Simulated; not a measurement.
# Mn2Te4Sn2, a composed functional: a self-consistent calculation at fixed positions

Program: an electronic-structure code (development build), plane waves with its own PAW datasets. The cell is a known structure type with other elements put in, at an estimated volume. It was generated, and needn't be a real material.

## Input

Lengths are in Å, energies in eV and positions fractional. Keys for the starting density, mixing and convergence are left out.

```yaml
crystal:
  lattice:
    - [0.0, 6.14181503, 0.0]
    - [6.14181503, 0.0, 0.0]
    - [3.07090702, 3.07090702, -6.14480191]
  atoms:
    - { symbol: Mn, position: [0.0, 0.0, 0.0] }
    - { symbol: Mn, position: [0.75, 0.25, 0.5] }
    - { symbol: Te, position: [0.375, 0.35, 0.75] }
    - { symbol: Te, position: [0.65, 0.125, 0.25] }
    - { symbol: Te, position: [0.875, 0.9, 0.75] }
    - { symbol: Te, position: [0.1, 0.625, 0.25] }
    - { symbol: Sn, position: [0.5, 0.5, 0.0] }
    - { symbol: Sn, position: [0.25, 0.75, 0.5] }
kpoints:
  mp_grid: { grid: [4, 4, 3], shift: [0.5, 0.5, 0.0] }
magnetization:
  spin_polarized: false
scf:
  occupations: { method: fermi_dirac, width: 0.0173 }
  lower_state_search: "off"
hamiltonian:
  pseudopotentials: { kind: paw }
  xc: { exchange: { slater: 0.32, rpbe: 0.68 }, correlation: pbe }
basis:
  ecutwfc: 420
```

## Result

- Free energy: -47349.4069 eV per cell, -5918.6759 eV per atom (its zero depends on the PAW datasets)
- Energy extrapolated to zero smearing: -47349.4019 eV per cell
- Valence electrons: 122
- k-points at the start of the run: 16
- Spin: not polarised

Electrons near each atom are the smooth valence density's integral over a sphere (radii in Å: Mn 1.40, Te 1.40, Sn 1.40). The spheres may overlap, only waves up to 11 Å⁻¹ are summed, and the values aren't ionic charges.

| Atom | Electrons |
|---|---|
| Mn 1 | 14.47 |
| Mn 2 | 14.47 |
| Te 3 | 14.22 |
| Te 4 | 14.22 |
| Te 5 | 14.22 |
| Te 6 | 14.22 |
| Sn 7 | 12.34 |
| Sn 8 | 12.34 |

Long-wave Fourier components of the smooth valence density, as its integral over the cell times exp(-iG·r), in electrons:

| h k l | d, Å | Re | Im |
|---|---|---|---|
| 0 1 0 | 5.494 | 4.77 | -4.77 |
| 0 1 1 | 5.494 | 4.77 | 4.77 |
| 1 0 0 | 5.494 | 4.77 | 4.77 |
| 1 0 1 | 5.494 | 4.77 | -4.77 |
| 1 1 2 | 3.547 | 41.3 | -42.1 |
| 1 1 0 | 3.547 | 41.3 | 42.1 |
| 1 -1 1 | 3.547 | 41.3 | 42.1 |
| 1 -1 -1 | 3.547 | 41.3 | -42.1 |
| 0 1 2 | 3.408 | -0.05 | 0.06 |
| 1 0 2 | 3.408 | -0.06 | -0.05 |
| 0 1 -1 | 3.408 | -0.06 | -0.05 |
| 1 0 -1 | 3.408 | -0.05 | 0.06 |
| 0 0 2 | 3.072 | -0.51 | 0.00 |
| 0 2 1 | 3.071 | 0.43 | 0.00 |

This state isn't known to be the ground state.
